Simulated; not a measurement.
# LiN6B3Eu4, PBE: a self-consistent calculation at fixed positions

Program: an electronic-structure code (development build), plane waves with its own PAW datasets. The cell is strained, with displaced atoms. It was generated, and needn't be a real material.

## Input

Lengths are in Å, energies in eV and positions fractional. Keys for the starting density, mixing and convergence are left out.

```yaml
crystal:
  lattice:
    - [-3.759503, 3.746613, 3.518986]
    - [4.008691, -3.929773, 3.951335]
    - [3.637858, 3.808129, -3.702147]
  atoms:
    - { symbol: Li, position: [0.009814, 0.989927, 0.996464] }
    - { symbol: "N", position: [0.021337, 0.314282, 0.322735] }
    - { symbol: "N", position: [0.325015, 0.990117, 0.337295] }
    - { symbol: "N", position: [0.032697, 0.689752, 0.691061] }
    - { symbol: "N", position: [0.6873, 0.009891, 0.685211] }
    - { symbol: "N", position: [0.320337, 0.331796, 0.995185] }
    - { symbol: "N", position: [0.693372, 0.685632, 0.006019] }
    - { symbol: B, position: [0.978866, 0.488332, 0.491117] }
    - { symbol: B, position: [0.514127, 0.008986, 0.501578] }
    - { symbol: B, position: [0.486639, 0.509054, 0.983724] }
    - { symbol: Eu, position: [0.503503, 0.507615, 0.497372] }
    - { symbol: Eu, position: [0.500301, 0.000876, 0.034266] }
    - { symbol: Eu, position: [0.005506, 0.984905, 0.490593] }
    - { symbol: Eu, position: [0.036826, 0.509473, 0.997758] }
kpoints:
  mp_grid: { grid: [4, 3, 4], shift: [0.0, 0.0, 0.5] }
magnetization:
  spin_polarized: false
scf:
  occupations: { method: fermi_dirac }
  lower_state_search: "off"
hamiltonian:
  pseudopotentials: { kind: paw }
  xc: pbe
basis:
  ecutwfc: 420
```

## Result

- Free energy: -38028.9681 eV per cell, -2716.3549 eV per atom (its zero depends on the PAW datasets)
- Energy extrapolated to zero smearing: -38027.2663 eV per cell
- Valence electrons: 110
- k-points at the start of the run: 24
- Spin: not polarised

Electrons near each atom are the smooth valence density's integral over a sphere (radii in Å: Li 1.40, N 1.02, B 1.15, Eu 1.40). The spheres may overlap, only waves up to 11 Å⁻¹ are summed, and the values aren't ionic charges.

| Atom | Electrons |
|---|---|
| Li 1 | 2.66 |
| N 2 | 4.88 |
| N 3 | 5.19 |
| N 4 | 5.03 |
| N 5 | 5.02 |
| N 6 | 5.07 |
| N 7 | 5.03 |
| B 8 | 3.88 |
| B 9 | 4.68 |
| B 10 | 4.41 |
| Eu 11 | 14.73 |
| Eu 12 | 14.75 |
| Eu 13 | 14.73 |
| Eu 14 | 14.73 |

Long-wave Fourier components of the smooth valence density, as its integral over the cell times exp(-iG·r), in electrons:

| h k l | d, Å | Re | Im |
|---|---|---|---|
| 0 1 0 | 5.513 | 1.78 | 2.96 |
| 1 -1 0 | 5.447 | 1.28 | 1.76 |
| 0 1 -1 | 5.432 | 0.08 | 3.31 |
| 0 0 1 | 5.288 | 1.20 | -3.20 |
| 1 0 0 | 5.181 | 1.46 | -4.28 |
| 1 0 -1 | 5.167 | 1.50 | -5.04 |
| 1 -1 -1 | 3.816 | -27.4 | 2.45 |
| 1 -1 1 | 3.773 | -27.0 | 3.91 |
| 1 1 -1 | 3.726 | -26.8 | 1.57 |
| 1 -2 0 | 3.228 | -12.6 | -4.29 |
| 1 -2 1 | 3.199 | -9.74 | 3.65 |
| 0 2 -1 | 3.197 | -10.9 | 0.54 |
| 0 1 1 | 3.109 | -10.6 | -2.50 |
| 0 1 -2 | 3.066 | -10.6 | 5.30 |

This state isn't known to be the ground state.
